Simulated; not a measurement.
# Tb2O4, r2SCAN +U: a self-consistent calculation at fixed positions

Program: an electronic-structure code (development build), plane waves with its own PAW datasets. The cell is a known structure type with other elements put in, at an estimated volume. It was generated, and needn't be a real material.

## Input

Lengths are in Å, energies in eV and positions fractional. Keys for the starting density, mixing and convergence are left out.

```yaml
crystal:
  lattice:
    - [2.5372425, 2.5372425, 0.0]
    - [-2.5372425, 2.5372425, 0.0]
    - [0.0, 0.0, 5.074485]
  atoms:
    - { symbol: Tb, position: [0.0, 0.0, 0.0], spin: 7.0 }
    - { symbol: Tb, position: [0.5, 0.5, 0.5], spin: -7.0 }
    - { symbol: O, position: [0.5, 0.0, 0.25] }
    - { symbol: O, position: [0.0, 0.5, 0.75] }
    - { symbol: O, position: [0.5, 0.0, 0.75] }
    - { symbol: O, position: [0.0, 0.5, 0.25] }
kpoints:
  mp_grid: { grid: [5, 5, 4], shift: [0.5, 0.5, 0.0] }
magnetization:
  spin_polarized: true
scf:
  occupations: { method: gaussian, width: 0.0562 }
hamiltonian:
  pseudopotentials: { kind: paw }
  xc: r2scan
  hubbard:
    projectors: all-electron-ortho-atomic
    sites: [{ species: Tb, l: f, u_eff: 4.13 }]
basis:
  ecutwfc: 500
```

## Result

- Free energy: -22195.3019 eV per cell, -3699.2170 eV per atom (its zero depends on the PAW datasets)
- Energy extrapolated to zero smearing: -22195.3019 eV per cell
- Valence electrons: 62
- k-points at the start of the run: 18
- Spin: collinear
- Total spin moment of the cell: about 0.0 μB

Electrons near each atom are the smooth valence density's integral over a sphere (radii in Å: Tb 1.40, O 0.95). The spheres may overlap, only waves up to 11 Å⁻¹ are summed, and the values aren't ionic charges. The spin moments are the program's own, from other spheres that don't overlap.

| Atom | Electrons | Spin moment, μB |
|---|---|---|
| Tb 1 | 17.05 | 6.58 |
| Tb 2 | 17.05 | -6.58 |
| O 3 | 5.86 | 0.00 |
| O 4 | 5.86 | 0.00 |
| O 5 | 5.86 | 0.00 |
| O 6 | 5.86 | 0.00 |

Long-wave Fourier components of the smooth valence density, as its integral over the cell times exp(-iG·r), in electrons:

| h k l | d, Å | Re | Im |
|---|---|---|---|
| 0 1 1 | 2.930 | 22.3 | 0.00 |
| 0 1 -1 | 2.930 | 22.3 | 0.00 |
| 1 0 1 | 2.930 | 22.3 | 0.00 |
| 1 0 -1 | 2.930 | 22.3 | 0.00 |
| 0 0 2 | 2.537 | 3.32 | 0.00 |
| 1 1 0 | 2.537 | 3.32 | 0.00 |
| 1 -1 0 | 2.537 | 3.32 | 0.00 |
| 0 2 0 | 1.794 | 22.9 | 0.00 |
| 1 1 2 | 1.794 | 22.9 | 0.00 |
| 1 1 -2 | 1.794 | 22.9 | 0.00 |
| 1 -1 2 | 1.794 | 22.9 | 0.00 |
| 1 -1 -2 | 1.794 | 22.9 | 0.00 |
| 2 0 0 | 1.794 | 22.9 | 0.00 |
| 0 1 3 | 1.530 | 9.23 | 0.00 |

This state isn't known to be the ground state. An open f shell has many self-consistent states, and a run often ends in a higher one.
